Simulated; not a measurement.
# Ho2Au6, PBE +U: a self-consistent calculation at fixed positions

Program: an electronic-structure code (development build), plane waves with its own PAW datasets. The cell is strained, with displaced atoms. It was generated, and needn't be a real material.

## Input

Lengths are in Å, energies in eV and positions fractional. Keys for the starting density, mixing and convergence are left out.

```yaml
crystal:
  lattice:
    - [6.033602, 0.09574, 0.256247]
    - [0.078459, 5.014773, 0.029028]
    - [0.215086, 0.029732, 4.930602]
  atoms:
    - { symbol: Ho, position: [0.995576, 0.984746, 0.660303] }
    - { symbol: Ho, position: [0.50898, 0.506997, 0.371811] }
    - { symbol: Au, position: [0.245283, 0.015534, 0.132637] }
    - { symbol: Au, position: [0.750849, 0.026537, 0.137993] }
    - { symbol: Au, position: [0.723697, 0.513263, 0.84074] }
    - { symbol: Au, position: [0.270569, 0.507024, 0.850122] }
    - { symbol: Au, position: [0.998565, 0.492833, 0.337184] }
    - { symbol: Au, position: [0.503023, 0.020564, 0.652886] }
kpoints:
  mp_grid: { grid: [3, 4, 4], shift: [0.5, 0.0, 0.5] }
magnetization:
  spin_polarized: true
scf:
  occupations: { method: methfessel_paxton, width: 0.1141 }
hamiltonian:
  pseudopotentials: { kind: paw }
  xc: pbe
  hubbard:
    projectors: all-electron-ortho-atomic
    sites: [{ species: Ho, l: f, u_eff: 7.45 }]
basis:
  ecutwfc: 420
```

## Result

- Free energy: -101537.4536 eV per cell, -12692.1817 eV per atom (its zero depends on the PAW datasets)
- Energy extrapolated to zero smearing: -101537.4537 eV per cell
- Valence electrons: 156
- k-points at the start of the run: 24
- Spin: collinear
- Total spin moment of the cell: about 8.1 μB

Electrons near each atom are the smooth valence density's integral over a sphere (radii in Å: Ho 1.40, Au 1.40). The spheres may overlap, only waves up to 11 Å⁻¹ are summed, and the values aren't ionic charges. The spin moments are the program's own, from other spheres that don't overlap.

| Atom | Electrons | Spin moment, μB |
|---|---|---|
| Ho 1 | 18.90 | 4.02 |
| Ho 2 | 18.99 | 4.02 |
| Au 3 | 17.94 | -0.01 |
| Au 4 | 17.98 | -0.01 |
| Au 5 | 18.01 | -0.01 |
| Au 6 | 18.00 | -0.01 |
| Au 7 | 17.91 | -0.01 |
| Au 8 | 18.00 | -0.01 |

Long-wave Fourier components of the smooth valence density, as its integral over the cell times exp(-iG·r), in electrons:

| h k l | d, Å | Re | Im |
|---|---|---|---|
| 1 0 0 | 6.015 | -4.28 | 1.94 |
| 0 1 0 | 5.013 | -0.41 | -2.47 |
| 0 0 1 | 4.917 | 0.04 | 3.90 |
| 1 0 1 | 3.977 | 1.32 | -5.17 |
| 1 1 0 | 3.910 | 8.10 | 1.34 |
| 1 -1 0 | 3.794 | 7.25 | -1.98 |
| 1 0 -1 | 3.656 | 1.13 | 0.70 |
| 0 1 1 | 3.527 | 0.31 | 2.27 |
| 0 1 -1 | 3.493 | 8.04 | -4.78 |
| 1 1 1 | 3.159 | -4.79 | 3.20 |
| 1 -1 1 | 3.074 | 0.78 | 7.34 |
| 2 0 0 | 3.007 | 4.33 | -2.38 |
| 1 1 -1 | 2.970 | 2.60 | -4.11 |
| 1 -1 -1 | 2.938 | -3.99 | -4.03 |

This state isn't known to be the ground state. An open f shell has many self-consistent states, and a run often ends in a higher one.
